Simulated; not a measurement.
# Ga3Dy, a composed functional: a self-consistent calculation at fixed positions

Program: an electronic-structure code (development build), plane waves with its own PAW datasets. The cell is a known structure type with other elements put in, then strained and with its atoms displaced. It was generated, and needn't be a real material.

## Input

Lengths are in Å, energies in eV and positions fractional. Keys for the starting density, mixing and convergence are left out.

```yaml
crystal:
  lattice:
    - [4.398607, 0.008826, 0.020741]
    - [0.008826, 4.44467, 0.071788]
    - [0.020741, 0.071788, 4.297817]
  atoms:
    - { symbol: Ga, position: [0.00092, 0.449918, 0.555133] }
    - { symbol: Ga, position: [0.504776, 0.962199, 0.469278] }
    - { symbol: Ga, position: [0.485265, 0.475188, 0.096342] }
    - { symbol: Dy, position: [0.006666, 0.042942, 0.02602] }
kpoints:
  mp_grid: { grid: [4, 4, 4], shift: [0.0, 0.5, 0.0] }
magnetization:
  spin_polarized: false
scf:
  occupations: { method: fermi_dirac }
  lower_state_search: "off"
hamiltonian:
  pseudopotentials: { kind: paw }
  xc: { exchange: { b88: 0.63, rpw86: 0.37 }, correlation: pbe }
basis:
  ecutwfc: 420
```

## Result

- Free energy: -22047.8582 eV per cell, -5511.9645 eV per atom (its zero depends on the PAW datasets)
- Energy extrapolated to zero smearing: -22047.4918 eV per cell
- Valence electrons: 59
- k-points at the start of the run: 32
- Spin: not polarised

Electrons near each atom are the smooth valence density's integral over a sphere (radii in Å: Ga 1.40, Dy 1.40). The spheres may overlap, only waves up to 11 Å⁻¹ are summed, and the values aren't ionic charges.

| Atom | Electrons |
|---|---|
| Ga 1 | 11.97 |
| Ga 2 | 11.96 |
| Ga 3 | 11.94 |
| Dy 4 | 17.99 |

Long-wave Fourier components of the smooth valence density, as its integral over the cell times exp(-iG·r), in electrons:

| h k l | d, Å | Re | Im |
|---|---|---|---|
| 0 1 0 | 4.443 | 4.78 | -6.73 |
| 1 0 0 | 4.398 | 5.02 | -1.40 |
| 0 0 1 | 4.296 | 3.63 | -7.01 |
| 0 1 1 | 3.140 | 4.26 | -5.67 |
| 1 1 0 | 3.132 | 3.41 | -6.49 |
| 1 -1 0 | 3.120 | 4.13 | 7.76 |
| 1 0 1 | 3.088 | 5.01 | 6.58 |
| 1 0 -1 | 3.059 | 5.97 | -9.46 |
| 0 1 -1 | 3.039 | 4.07 | -2.45 |
| 1 1 1 | 2.567 | 33.5 | -5.06 |
| 1 -1 -1 | 2.544 | 32.8 | 5.01 |
| 1 -1 1 | 2.505 | 31.7 | -9.97 |
| 1 1 -1 | 2.495 | 30.6 | 9.57 |
| 0 2 0 | 2.221 | 28.2 | 5.12 |

This state isn't known to be the ground state.
